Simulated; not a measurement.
# Co6MgI4, r2SCAN: a self-consistent calculation at fixed positions

Program: an electronic-structure code (development build), plane waves with its own PAW datasets. The cell is a known structure type with other elements put in, then strained and with its atoms displaced. It was generated, and needn't be a real material.

## Input

Lengths are in Å, energies in eV and positions fractional. Keys for the starting density, mixing and convergence are left out.

```yaml
crystal:
  lattice:
    - [4.193877, 7.023752, 0.036947]
    - [-3.841587, 6.820357, 0.134592]
    - [-0.049938, 0.05065, 4.029706]
  atoms:
    - { symbol: Co, position: [0.540906, 0.953377, 0.974615] }
    - { symbol: Co, position: [0.937059, 0.530423, 0.990632] }
    - { symbol: Co, position: [0.551264, 0.47175, 0.93798] }
    - { symbol: Co, position: [0.227921, 0.594737, 0.450447] }
    - { symbol: Co, position: [0.593032, 0.273712, 0.542675] }
    - { symbol: Co, position: [0.247063, 0.180026, 0.504432] }
    - { symbol: Mg, position: [0.98461, 0.966025, 0.041492] }
    - { symbol: I, position: [0.818693, 0.38656, 0.481174] }
    - { symbol: I, position: [0.404469, 0.827821, 0.435371] }
    - { symbol: I, position: [0.808241, 0.787133, 0.469745] }
    - { symbol: I, position: [0.332399, 0.308986, 0.008879] }
kpoints:
  mp_grid: { grid: [3, 3, 5], shift: [0.5, 0.0, 0.5] }
magnetization:
  spin_polarized: false
scf:
  occupations: { method: fermi_dirac }
  lower_state_search: "off"
hamiltonian:
  pseudopotentials: { kind: paw }
  xc: r2scan
basis:
  ecutwfc: 500
```

## Result

- Free energy: -62814.0140 eV per cell, -5710.3649 eV per atom (its zero depends on the PAW datasets)
- Energy extrapolated to zero smearing: -62813.6703 eV per cell
- Valence electrons: 180
- k-points at the start of the run: 23
- Spin: not polarised

Electrons near each atom are the smooth valence density's integral over a sphere (radii in Å: Co 1.39, Mg 1.40, I 1.40). The spheres may overlap, only waves up to 11 Å⁻¹ are summed, and the values aren't ionic charges.

| Atom | Electrons |
|---|---|
| Co 1 | 16.57 |
| Co 2 | 16.40 |
| Co 3 | 16.51 |
| Co 4 | 16.21 |
| Co 5 | 16.66 |
| Co 6 | 16.67 |
| Mg 7 | 8.59 |
| I 8 | 15.22 |
| I 9 | 15.19 |
| I 10 | 15.16 |
| I 11 | 15.26 |

Long-wave Fourier components of the smooth valence density, as its integral over the cell times exp(-iG·r), in electrons:

| h k l | d, Å | Re | Im |
|---|---|---|---|
| 1 0 0 | 7.101 | -26.0 | -0.65 |
| 1 1 0 | 6.914 | -19.9 | 6.49 |
| 0 1 0 | 6.792 | -22.3 | -10.4 |
| 2 1 0 | 4.088 | -4.11 | 5.59 |
| 0 0 1 | 4.028 | -16.0 | -3.08 |
| 1 -1 0 | 4.013 | -4.19 | -19.3 |
| 1 2 0 | 3.911 | -17.5 | -12.4 |
| 2 0 0 | 3.550 | 0.61 | 16.3 |
| 1 1 1 | 3.520 | -13.2 | 7.55 |
| 0 1 1 | 3.518 | 9.46 | -3.48 |
| 1 0 -1 | 3.517 | 5.96 | 17.0 |
| 1 0 1 | 3.490 | -9.88 | -1.19 |
| 2 2 0 | 3.457 | 24.8 | 11.9 |
| 1 1 -1 | 3.442 | -10.6 | 3.56 |

This state isn't known to be the ground state.
